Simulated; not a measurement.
# I6FeNb, a composed functional: a self-consistent calculation at fixed positions

Program: an electronic-structure code (development build), plane waves with its own PAW datasets. The cell is a known structure type with other elements put in, at an estimated volume. It was generated, and needn't be a real material.

## Input

Lengths are in Å, energies in eV and positions fractional. Keys for the starting density, mixing and convergence are left out.

```yaml
crystal:
  lattice:
    - [7.846951, 0.0, 0.0]
    - [-3.923476, 6.795667, 0.0]
    - [-3.923476, 2.265222, 6.790919]
  atoms:
    - { symbol: I, position: [0.3454, 0.2543, 0.2598] }
    - { symbol: I, position: [0.7457, 0.8313, 0.2598] }
    - { symbol: I, position: [0.1687, 0.6546, 0.2598] }
    - { symbol: I, position: [0.6546, 0.7457, 0.7402] }
    - { symbol: I, position: [0.2543, 0.1687, 0.7402] }
    - { symbol: I, position: [0.8313, 0.3454, 0.7402] }
    - { symbol: Fe, position: [0.0, 0.0, 0.0] }
    - { symbol: Nb, position: [0.5, 0.5, 0.5] }
kpoints:
  mp_grid: { grid: [2, 2, 2], shift: [0, 0, 0] }
magnetization:
  spin_polarized: false
scf:
  occupations: { method: fermi_dirac }
hamiltonian:
  pseudopotentials: { kind: paw }
  xc:
    exchange: pbe
    correlation: pbe
    exx: [{ coeff: 0.259, omega: 1.031 }, { coeff: 0.074 }]
basis:
  ecutwfc: 420
```

## Result

The hybrid ran on the mesh above. Its free energy and density were then corrected to a 3×3×3 mesh, by adding the change that a PBE run showed between the two meshes.

- Free energy: -54134.8169 eV per cell, -6766.8521 eV per atom (its zero depends on the PAW datasets)
- Valence electrons: 131
- k-points at the start of the run: 4
- Spin: not polarised

Electrons near each atom are the smooth valence density's integral over a sphere (radii in Å: I 1.40, Fe 1.40, Nb 1.40). The spheres may overlap, only waves up to 11 Å⁻¹ are summed, and the values aren't ionic charges.

| Atom | Electrons |
|---|---|
| I 1 | 15.07 |
| I 2 | 15.07 |
| I 3 | 15.07 |
| I 4 | 15.07 |
| I 5 | 15.07 |
| I 6 | 15.07 |
| Fe 7 | 14.86 |
| Nb 8 | 10.96 |

Long-wave Fourier components of the smooth valence density, as its integral over the cell times exp(-iG·r), in electrons:

| h k l | d, Å | Re | Im |
|---|---|---|---|
| 0 0 1 | 6.791 | -1.95 | 0.00 |
| 0 1 0 | 6.447 | 0.64 | 0.00 |
| 1 0 0 | 6.447 | 0.64 | 0.00 |
| 1 -1 -1 | 6.447 | 0.64 | 0.00 |
| 0 1 1 | 5.653 | 44.6 | 0.00 |
| 1 0 -1 | 5.653 | 44.6 | 0.00 |
| 1 -1 0 | 5.653 | 44.6 | 0.00 |
| 0 1 -1 | 4.076 | 4.23 | 0.00 |
| 1 0 1 | 4.076 | 4.23 | 0.00 |
| 1 -1 -2 | 4.076 | 4.23 | 0.00 |
| 1 1 0 | 3.924 | -9.44 | 0.00 |
| 1 -2 -1 | 3.924 | -9.44 | 0.00 |
| 2 -1 -1 | 3.924 | -9.44 | 0.00 |
| 0 1 2 | 3.494 | 4.93 | 0.00 |

This state isn't known to be the ground state.
